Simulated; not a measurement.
# CaZn2Sb2, a composed functional: a self-consistent calculation at fixed positions

Program: an electronic-structure code (development build), plane waves with its own PAW datasets. The cell is a known structure type with other elements put in, at an estimated volume. It was generated, and needn't be a real material.

## Input

Lengths are in Å, energies in eV and positions fractional. Keys for the starting density, mixing and convergence are left out.

```yaml
crystal:
  lattice:
    - [4.56871, 0.0, 0.0]
    - [-2.284355, 3.956621, 0.0]
    - [0.0, 0.0, 7.431507]
  atoms:
    - { symbol: Ca, position: [0.0, 0.0, 0.0] }
    - { symbol: Zn, position: [0.3333, 0.6667, 0.6315] }
    - { symbol: Zn, position: [0.6667, 0.3333, 0.3685] }
    - { symbol: Sb, position: [0.3333, 0.6667, 0.246] }
    - { symbol: Sb, position: [0.6667, 0.3333, 0.754] }
kpoints:
  mp_grid: { grid: [5, 5, 3], shift: [0.0, 0.0, 0.5] }
magnetization:
  spin_polarized: false
scf:
  occupations: { method: gaussian, width: 0.0527 }
  lower_state_search: "off"
hamiltonian:
  pseudopotentials: { kind: paw }
  xc: { exchange: r2scan, correlation: pbesol }
basis:
  ecutwfc: 500
```

## Result

- Free energy: -21505.9657 eV per cell, -4301.1931 eV per atom (its zero depends on the PAW datasets)
- Energy extrapolated to zero smearing: -21505.9657 eV per cell
- Valence electrons: 64
- k-points at the start of the run: 24
- Spin: not polarised

Electrons near each atom are the smooth valence density's integral over a sphere (radii in Å: Ca 1.40, Zn 1.40, Sb 1.40). The spheres may overlap, only waves up to 11 Å⁻¹ are summed, and the values aren't ionic charges.

| Atom | Electrons |
|---|---|
| Ca 1 | 8.40 |
| Zn 2 | 11.03 |
| Zn 3 | 11.03 |
| Sb 4 | 13.23 |
| Sb 5 | 13.23 |

Long-wave Fourier components of the smooth valence density, as its integral over the cell times exp(-iG·r), in electrons:

| h k l | d, Å | Re | Im |
|---|---|---|---|
| 0 0 1 | 7.431 | -5.68 | 0.00 |
| 0 1 0 | 3.957 | -13.7 | 0.00 |
| 1 0 0 | 3.957 | -13.7 | 0.00 |
| 1 -1 0 | 3.957 | -13.7 | 0.00 |
| 0 0 2 | 3.716 | -15.9 | 0.00 |
| 0 1 1 | 3.493 | 17.9 | 0.00 |
| 0 1 -1 | 3.493 | 6.26 | 0.00 |
| 1 0 1 | 3.493 | 6.26 | 0.00 |
| 1 0 -1 | 3.493 | 17.9 | 0.00 |
| 1 -1 1 | 3.493 | 17.9 | 0.00 |
| 1 -1 -1 | 3.493 | 6.27 | 0.00 |
| 0 1 2 | 2.709 | 28.3 | 0.00 |
| 0 1 -2 | 2.709 | -0.56 | 0.00 |
| 1 0 2 | 2.709 | -0.56 | 0.00 |

This state isn't known to be the ground state.
